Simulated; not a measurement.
# GaS2, r2SCAN: a self-consistent calculation at fixed positions

Program: an electronic-structure code (development build), plane waves with its own PAW datasets. The system is an isolated atom, molecule or cluster in a periodic box.

## Input

Lengths are in Å, energies in eV and positions fractional. Keys for the starting density, mixing and convergence are left out.

```yaml
crystal:
  lattice:
    - [12.531017, 0.0, 0.0]
    - [0.0, 12.531017, 0.0]
    - [0.0, 0.0, 12.531017]
  atoms:
    - { symbol: Ga, position: [0.5, 0.5, 0.5], spin: 1.0 }
    - { symbol: S, position: [0.621817376, 0.5, 0.584508432], spin: 0.0 }
    - { symbol: S, position: [0.378182624, 0.5, 0.584508432], spin: 0.0 }
kpoints:
  mp_grid: { grid: [1, 1, 1], shift: [0.0, 0.0, 0.0] }
magnetization:
  spin_polarized: true
scf:
  occupations: { method: gaussian, width: 0.0744 }
hamiltonian:
  pseudopotentials: { kind: paw }
  xc: r2scan
basis:
  ecutwfc: 500
```

## Result

- Free energy: -5598.0579 eV per cell, -1866.0193 eV per atom (its zero depends on the PAW datasets)
- Energy extrapolated to zero smearing: -5598.0579 eV per cell
- Valence electrons: 25
- k-points at the start of the run: 1
- Spin: collinear
- Total spin moment of the cell: about 1.0 μB

Electrons near each atom are the smooth valence density's integral over a sphere (radii in Å: Ga 1.40, S 1.32). The spheres may overlap, only waves up to 11 Å⁻¹ are summed, and the values aren't ionic charges. The spin moments are the program's own, from other spheres that don't overlap.

| Atom | Electrons | Spin moment, μB |
|---|---|---|
| Ga 1 | 13.12 | 0.00 |
| S 2 | 5.48 | 0.22 |
| S 3 | 5.48 | 0.22 |

Long-wave Fourier components of the smooth valence density, as its integral over the cell times exp(-iG·r), in electrons:

| h k l | d, Å | Re | Im |
|---|---|---|---|
| 0 0 1 | 12.531 | -22.5 | 6.01 |
| 0 1 0 | 12.531 | -24.0 | 0.00 |
| 1 0 0 | 12.531 | -20.8 | 0.00 |
| 0 1 1 | 8.861 | 21.7 | -5.69 |
| 0 1 -1 | 8.861 | 21.7 | 5.69 |
| 1 0 1 | 8.861 | 19.0 | -4.16 |
| 1 0 -1 | 8.861 | 19.0 | 4.16 |
| 1 1 0 | 8.861 | 20.1 | 0.00 |
| 1 -1 0 | 8.861 | 20.1 | 0.00 |
| 1 1 1 | 7.235 | -18.4 | 3.94 |
| 1 1 -1 | 7.235 | -18.4 | -3.94 |
| 1 -1 1 | 7.235 | -18.4 | 3.94 |
| 1 -1 -1 | 7.235 | -18.4 | -3.94 |
| 0 0 2 | 6.266 | 16.6 | -8.98 |

This state isn't known to be the ground state.
